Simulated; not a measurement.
# C2Rb2Pt, r2SCAN with spin-orbit coupling: a self-consistent calculation at fixed positions

Program: an electronic-structure code (development build), plane waves with its own PAW datasets. The cell is a known structure type with other elements put in, then strained and with its atoms displaced. It was generated, and needn't be a real material.

## Input

Lengths are in Å, energies in eV and positions fractional. Keys for the starting density, mixing and convergence are left out.

```yaml
crystal:
  lattice:
    - [5.445425, 0.004899, -0.040323]
    - [-2.71847, 4.628876, -0.037257]
    - [-0.037453, -0.061582, 5.029913]
  atoms:
    - { symbol: C, position: [0.021706, 0.006707, 0.378715] }
    - { symbol: C, position: [0.995468, 0.007198, 0.607518] }
    - { symbol: Rb, position: [0.320048, 0.683919, 0.251924] }
    - { symbol: Rb, position: [0.693566, 0.330574, 0.730517] }
    - { symbol: Pt, position: [0.999964, 0.978579, 0.972339] }
kpoints:
  mp_grid: { grid: [4, 4, 4], shift: [0.0, 0.5, 0.0] }
magnetization:
  noncollinear: true
  spin_orbit: true
scf:
  occupations: { method: fermi_dirac, width: 0.1016 }
hamiltonian:
  pseudopotentials: { kind: paw_fr }
  xc: r2scan
basis:
  ecutwfc: 500
```

## Result

- Free energy: -19562.9085 eV per cell, -3912.5817 eV per atom (its zero depends on the PAW datasets)
- Energy extrapolated to zero smearing: -19562.9079 eV per cell
- Valence electrons: 44
- k-points at the start of the run: 32
- Spin: spinor wavefunctions, with every site's spin moment under 0.01 μB

Electrons near each atom are the smooth valence density's integral over a sphere (radii in Å: C 1.06, Rb 1.40, Pt 1.40). The spheres may overlap, only waves up to 11 Å⁻¹ are summed, and the values aren't ionic charges.

| Atom | Electrons |
|---|---|
| C 1 | 4.58 |
| C 2 | 4.78 |
| Rb 3 | 7.48 |
| Rb 4 | 7.49 |
| Pt 5 | 17.45 |

Long-wave Fourier components of the smooth valence density, as the integral over the cell of the density times exp(-iG·r), in electrons:

| h k l | d, Å | Re | Im |
|---|---|---|---|
| 0 0 1 | 5.028 | 8.87 | 2.33 |
| 1 0 0 | 4.697 | 16.4 | -0.15 |
| 1 -1 0 | 4.691 | 13.0 | -2.06 |
| 0 1 0 | 4.630 | 15.5 | 1.93 |
| 1 0 -1 | 3.477 | 17.7 | -2.67 |
| 0 1 -1 | 3.449 | -0.31 | 0.74 |
| 1 -1 -1 | 3.430 | 0.89 | -3.12 |
| 1 -1 1 | 3.429 | 15.6 | 0.78 |
| 1 0 1 | 3.390 | -1.07 | 2.04 |
| 0 1 1 | 3.365 | 16.3 | 3.76 |
| 2 -1 0 | 2.723 | 20.7 | -1.86 |
| 1 1 0 | 2.687 | 20.7 | 0.28 |
| 1 -2 0 | 2.684 | 20.2 | -2.11 |
| 0 0 2 | 2.514 | 2.82 | 2.51 |

This state isn't known to be the ground state.
